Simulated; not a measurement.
# VZn17O18, PBE: a self-consistent calculation at fixed positions

Program: an electronic-structure code (development build), plane waves with its own PAW datasets. The cell is a crystal's, with a point defect. It was generated, and needn't be a real material.

## Input

Lengths are in Å, energies in eV and positions fractional. Keys for the starting density, mixing and convergence are left out.

```yaml
crystal:
  lattice:
    - [9.66199307, 0.0, 0.0]
    - [-4.83099653, 8.36753145, 0.0]
    - [0.0, 0.0, 5.20137293]
  atoms:
    - { symbol: V, position: [0.111111111, 0.888888889, 0.0], spin: 3.0 }
    - { symbol: Zn, position: [0.111111111, 0.222222222, 0.0] }
    - { symbol: Zn, position: [0.111111111, 0.555555556, 0.0] }
    - { symbol: Zn, position: [0.444444444, 0.888888889, 0.0] }
    - { symbol: Zn, position: [0.444444444, 0.222222222, 0.0] }
    - { symbol: Zn, position: [0.444444444, 0.555555556, 0.0] }
    - { symbol: Zn, position: [0.777777778, 0.888888889, 0.0] }
    - { symbol: Zn, position: [0.777777778, 0.222222222, 0.0] }
    - { symbol: Zn, position: [0.777777778, 0.555555556, 0.0] }
    - { symbol: Zn, position: [0.222222222, 0.777777778, 0.5] }
    - { symbol: Zn, position: [0.222222222, 0.111111111, 0.5] }
    - { symbol: Zn, position: [0.222222222, 0.444444444, 0.5] }
    - { symbol: Zn, position: [0.555555556, 0.777777778, 0.5] }
    - { symbol: Zn, position: [0.555555556, 0.111111111, 0.5] }
    - { symbol: Zn, position: [0.555555556, 0.444444444, 0.5] }
    - { symbol: Zn, position: [0.888888889, 0.777777778, 0.5] }
    - { symbol: Zn, position: [0.888888889, 0.111111111, 0.5] }
    - { symbol: Zn, position: [0.888888889, 0.444444444, 0.5] }
    - { symbol: O, position: [0.111111111, 0.888888889, 0.384558331] }
    - { symbol: O, position: [0.111111111, 0.222222222, 0.379] }
    - { symbol: O, position: [0.111111111, 0.555555556, 0.379] }
    - { symbol: O, position: [0.444444444, 0.888888889, 0.379] }
    - { symbol: O, position: [0.444444444, 0.222222222, 0.379] }
    - { symbol: O, position: [0.444444444, 0.555555556, 0.379] }
    - { symbol: O, position: [0.777777778, 0.888888889, 0.379] }
    - { symbol: O, position: [0.777777778, 0.222222222, 0.379] }
    - { symbol: O, position: [0.777777778, 0.555555556, 0.379] }
    - { symbol: O, position: [0.223858598, 0.776141402, 0.877217987] }
    - { symbol: O, position: [0.223858598, 0.114383863, 0.877217987] }
    - { symbol: O, position: [0.222222222, 0.444444444, 0.879] }
    - { symbol: O, position: [0.555555556, 0.777777778, 0.879] }
    - { symbol: O, position: [0.555555556, 0.111111111, 0.879] }
    - { symbol: O, position: [0.555555556, 0.444444444, 0.879] }
    - { symbol: O, position: [0.885616137, 0.776141402, 0.877217987] }
    - { symbol: O, position: [0.888888889, 0.111111111, 0.879] }
    - { symbol: O, position: [0.888888889, 0.444444444, 0.879] }
kpoints:
  mp_grid: { grid: [2, 2, 4], shift: [0.0, 0.0, 0.5] }
magnetization:
  spin_polarized: true
scf:
  occupations: { method: fermi_dirac }
hamiltonian:
  pseudopotentials: { kind: paw }
  xc: pbe
basis:
  ecutwfc: 420
```

## Result

- Free energy: -69555.7878 eV per cell, -1932.1052 eV per atom (its zero depends on the PAW datasets)
- Energy extrapolated to zero smearing: -69555.7124 eV per cell
- Valence electrons: 325
- k-points at the start of the run: 4
- Spin: collinear

Electrons near each atom are the smooth valence density's integral over a sphere (radii in Å: V 1.40, Zn 1.40, O 0.95). The spheres may overlap, only waves up to 11 Å⁻¹ are summed, and the values aren't ionic charges. The spin moments are the program's own, from other spheres that don't overlap.

| Atom | Electrons | Spin moment, μB |
|---|---|---|
| V 1 | 12.55 | 1.66 |
| Zn 2 | 11.95 | 0.00 |
| Zn 3 | 11.95 | 0.00 |
| Zn 4 | 11.95 | 0.00 |
| Zn 5 | 11.95 | 0.00 |
| Zn 6 | 11.93 | 0.00 |
| Zn 7 | 11.95 | 0.00 |
| Zn 8 | 11.93 | 0.00 |
| Zn 9 | 11.95 | 0.00 |
| Zn 10 | 11.97 | 0.00 |
| Zn 11 | 11.97 | 0.00 |
| Zn 12 | 11.95 | 0.00 |
| Zn 13 | 11.95 | 0.00 |
| Zn 14 | 11.95 | 0.00 |
| Zn 15 | 11.95 | 0.00 |
| Zn 16 | 11.97 | 0.00 |
| Zn 17 | 11.95 | 0.00 |
| Zn 18 | 11.95 | 0.00 |
| O 19 | 5.75 | 0.01 |
| O 20 | 5.73 | 0.00 |
| O 21 | 5.73 | 0.00 |
| O 22 | 5.73 | 0.00 |
| O 23 | 5.73 | 0.00 |
| O 24 | 5.73 | 0.00 |
| O 25 | 5.73 | 0.00 |
| O 26 | 5.73 | 0.00 |
| O 27 | 5.73 | 0.00 |
| O 28 | 5.75 | 0.00 |
| O 29 | 5.75 | 0.00 |
| O 30 | 5.73 | 0.00 |
| O 31 | 5.73 | 0.00 |
| O 32 | 5.73 | 0.00 |
| O 33 | 5.73 | 0.00 |
| O 34 | 5.75 | 0.00 |
| O 35 | 5.73 | 0.00 |
| O 36 | 5.73 | 0.00 |

Long-wave Fourier components of the smooth valence density, as its integral over the cell times exp(-iG·r), in electrons:

| h k l | d, Å | Re | Im |
|---|---|---|---|
| 0 1 0 | 8.367 | 0.30 | 0.34 |
| 1 -1 0 | 8.367 | 0.14 | -0.43 |
| 1 0 0 | 8.367 | 0.30 | -0.34 |
| 0 0 1 | 5.201 | 0.12 | 0.23 |
| 1 -2 0 | 4.831 | -0.04 | -0.08 |
| 1 1 0 | 4.831 | 0.09 | 0.00 |
| 2 -1 0 | 4.831 | -0.04 | -0.08 |
| 0 1 1 | 4.418 | -0.13 | 0.04 |
| 0 1 -1 | 4.418 | 0.05 | -0.02 |
| 1 -1 1 | 4.418 | 0.10 | 0.09 |
| 1 -1 -1 | 4.418 | -0.05 | -0.03 |
| 1 0 1 | 4.418 | 0.05 | 0.02 |
| 1 0 -1 | 4.418 | -0.13 | -0.04 |
| 0 2 0 | 4.184 | -0.17 | -0.02 |

This state isn't known to be the ground state.
